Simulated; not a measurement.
# NbS2Li, LDA with spin-orbit coupling: a self-consistent calculation at fixed positions

Program: an electronic-structure code (development build), plane waves with its own PAW datasets. The cell is a known structure type with other elements put in, then strained and with its atoms displaced. It was generated, and needn't be a real material.

## Input

Lengths are in Å, energies in eV and positions fractional. Keys for the starting density, mixing and convergence are left out.

```yaml
crystal:
  lattice:
    - [1.749547, 3.034769, -0.02798]
    - [-1.728502, 3.022619, 0.001307]
    - [-0.052393, -0.027549, 6.136933]
  atoms:
    - { symbol: Nb, position: [0.051844, 0.042583, 0.994365], spin: 1, spin_axis: [-0.00854, -0.00449, 0.99995] }
    - { symbol: S, position: [0.422449, 0.400602, 0.249575] }
    - { symbol: S, position: [0.706299, 0.698656, 0.775678] }
    - { symbol: Li, position: [0.962897, 0.037304, 0.497362] }
kpoints:
  mp_grid: { grid: [6, 6, 3], shift: [0.0, 0.5, 0.5] }
magnetization:
  noncollinear: true
  spin_orbit: true
scf:
  occupations: { method: fermi_dirac, width: 0.0113 }
hamiltonian:
  pseudopotentials: { kind: paw_fr }
  xc: lda
basis:
  ecutwfc: 420
```

## Result

- Free energy: -6388.9751 eV per cell, -1597.2438 eV per atom (its zero depends on the PAW datasets)
- Energy extrapolated to zero smearing: -6388.9748 eV per cell
- Valence electrons: 28
- k-points at the start of the run: 108
- Spin: spinor wavefunctions, with every site's spin moment under 0.01 μB

Electrons near each atom are the smooth valence density's integral over a sphere (radii in Å: Nb 1.40, S 1.32, Li 1.40). The spheres may overlap, only waves up to 11 Å⁻¹ are summed, and the values aren't ionic charges.

| Atom | Electrons |
|---|---|
| Nb 1 | 11.53 |
| S 2 | 5.48 |
| S 3 | 5.61 |
| Li 4 | 2.97 |

Long-wave Fourier components of the smooth valence density, as the integral over the cell of the density times exp(-iG·r), in electrons:

| h k l | d, Å | Re | Im |
|---|---|---|---|
| 0 0 1 | 6.136 | 9.12 | 0.27 |
| 0 0 2 | 3.068 | 3.37 | 1.44 |
| 1 1 0 | 3.029 | 6.54 | -2.92 |
| 1 0 0 | 3.025 | 5.20 | -0.40 |
| 0 1 0 | 3.007 | 5.38 | -1.27 |
| 1 0 -1 | 2.734 | 6.98 | -3.57 |
| 1 1 -1 | 2.725 | -0.35 | -0.96 |
| 0 1 1 | 2.711 | 0.72 | 0.42 |
| 1 1 1 | 2.706 | 6.18 | -6.14 |
| 1 0 1 | 2.693 | 0.91 | -0.49 |
| 0 1 -1 | 2.689 | 7.08 | -2.07 |
| 1 0 -2 | 2.175 | 7.15 | -1.77 |
| 1 1 -2 | 2.165 | 5.04 | -2.76 |
| 0 1 2 | 2.159 | 6.57 | -1.60 |

This state isn't known to be the ground state.
